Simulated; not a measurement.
# CuBa7F16, PBE +U: a self-consistent calculation at fixed positions

Program: an electronic-structure code (development build), plane waves with its own PAW datasets. The cell is a crystal's, with a point defect. It was generated, and needn't be a real material.

## Input

Lengths are in Å, energies in eV and positions fractional. Keys for the starting density, mixing and convergence are left out.

```yaml
crystal:
  lattice:
    - [0.0, 6.16681083, 6.16681083]
    - [6.16681083, 0.0, 6.16681083]
    - [6.16681083, 6.16681083, 0.0]
  atoms:
    - { symbol: Cu, position: [0.0, 0.0, 0.0], spin: 1.0 }
    - { symbol: Ba, position: [0.0, 0.0, 0.5] }
    - { symbol: Ba, position: [0.0, 0.5, 0.0] }
    - { symbol: Ba, position: [0.0, 0.5, 0.5] }
    - { symbol: Ba, position: [0.5, 0.0, 0.0] }
    - { symbol: Ba, position: [0.5, 0.0, 0.5] }
    - { symbol: Ba, position: [0.5, 0.5, 0.0] }
    - { symbol: Ba, position: [0.5, 0.5, 0.5] }
    - { symbol: F, position: [0.125, 0.125, 0.125] }
    - { symbol: F, position: [0.125, 0.125, 0.625] }
    - { symbol: F, position: [0.125, 0.625, 0.125] }
    - { symbol: F, position: [0.125, 0.625, 0.625] }
    - { symbol: F, position: [0.625, 0.125, 0.125] }
    - { symbol: F, position: [0.625, 0.125, 0.625] }
    - { symbol: F, position: [0.625, 0.625, 0.125] }
    - { symbol: F, position: [0.625, 0.625, 0.625] }
    - { symbol: F, position: [0.375, 0.375, 0.375] }
    - { symbol: F, position: [0.375, 0.375, 0.875] }
    - { symbol: F, position: [0.375, 0.875, 0.375] }
    - { symbol: F, position: [0.375, 0.875, 0.875] }
    - { symbol: F, position: [0.875, 0.375, 0.375] }
    - { symbol: F, position: [0.875, 0.375, 0.875] }
    - { symbol: F, position: [0.875, 0.875, 0.375] }
    - { symbol: F, position: [0.875, 0.875, 0.875] }
kpoints:
  mp_grid: { grid: [3, 3, 3], shift: [0.0, 0.0, 0.0] }
magnetization:
  spin_polarized: true
scf:
  occupations: { method: fermi_dirac }
hamiltonian:
  pseudopotentials: { kind: paw }
  xc: pbe
  hubbard:
    projectors: all-electron-ortho-atomic
    sites: [{ species: Cu, l: d, u_eff: 2.22 }]
basis:
  ecutwfc: 420
```

## Result

- Free energy: -61244.3186 eV per cell, -2551.8466 eV per atom (its zero depends on the PAW datasets)
- Energy extrapolated to zero smearing: -61244.1822 eV per cell
- Valence electrons: 201
- k-points at the start of the run: 14 (the crystal's symmetry wasn't imposed)
- Spin: collinear

Electrons near each atom are the smooth valence density's integral over a sphere (radii in Å: Cu 1.40, Ba 1.40, F 0.96). The spheres may overlap, only waves up to 11 Å⁻¹ are summed, and the values aren't ionic charges. The spin moments are the program's own, from other spheres that don't overlap.

| Atom | Electrons | Spin moment, μB |
|---|---|---|
| Cu 1 | 17.48 | 0.44 |
| Ba 2 | 7.38 | 0.00 |
| Ba 3 | 7.38 | 0.00 |
| Ba 4 | 7.38 | 0.00 |
| Ba 5 | 7.38 | 0.00 |
| Ba 6 | 7.38 | 0.00 |
| Ba 7 | 7.38 | 0.00 |
| Ba 8 | 7.38 | 0.00 |
| F 9 | 6.66 | 0.05 |
| F 10 | 6.66 | 0.05 |
| F 11 | 6.66 | 0.05 |
| F 12 | 6.70 | 0.00 |
| F 13 | 6.66 | 0.05 |
| F 14 | 6.70 | 0.00 |
| F 15 | 6.70 | 0.00 |
| F 16 | 6.70 | 0.00 |
| F 17 | 6.70 | 0.00 |
| F 18 | 6.70 | 0.00 |
| F 19 | 6.70 | 0.00 |
| F 20 | 6.66 | 0.05 |
| F 21 | 6.70 | 0.00 |
| F 22 | 6.66 | 0.05 |
| F 23 | 6.66 | 0.05 |
| F 24 | 6.66 | 0.05 |

Eigenvalues of the Hubbard occupation matrices (spin up; spin down):

- Cu 1 3d: 0.99 1.00 1.00 1.00 1.00; 0.81 0.81 0.95 1.00 1.00

Long-wave Fourier components of the smooth valence density, as its integral over the cell times exp(-iG·r), in electrons:

| h k l | d, Å | Re | Im |
|---|---|---|---|
| 0 0 1 | 7.121 | 9.84 | 0.00 |
| 0 1 0 | 7.121 | 9.84 | 0.00 |
| 1 0 0 | 7.121 | 9.85 | 0.00 |
| 1 1 1 | 7.121 | 9.84 | 0.00 |
| 0 1 1 | 6.167 | 10.1 | 0.00 |
| 1 0 1 | 6.167 | 10.1 | 0.00 |
| 1 1 0 | 6.167 | 10.1 | 0.00 |
| 0 1 -1 | 4.361 | 10.5 | 0.00 |
| 1 0 -1 | 4.361 | 10.5 | 0.00 |
| 1 1 2 | 4.361 | 10.5 | 0.00 |
| 1 2 1 | 4.361 | 10.5 | 0.00 |
| 1 -1 0 | 4.361 | 10.5 | 0.00 |
| 2 1 1 | 4.361 | 10.5 | 0.00 |
| 0 1 2 | 3.719 | 10.8 | 0.00 |

A later search on this cell and these settings reached a state 1.5 meV per atom lower, so the state above isn't the ground state.
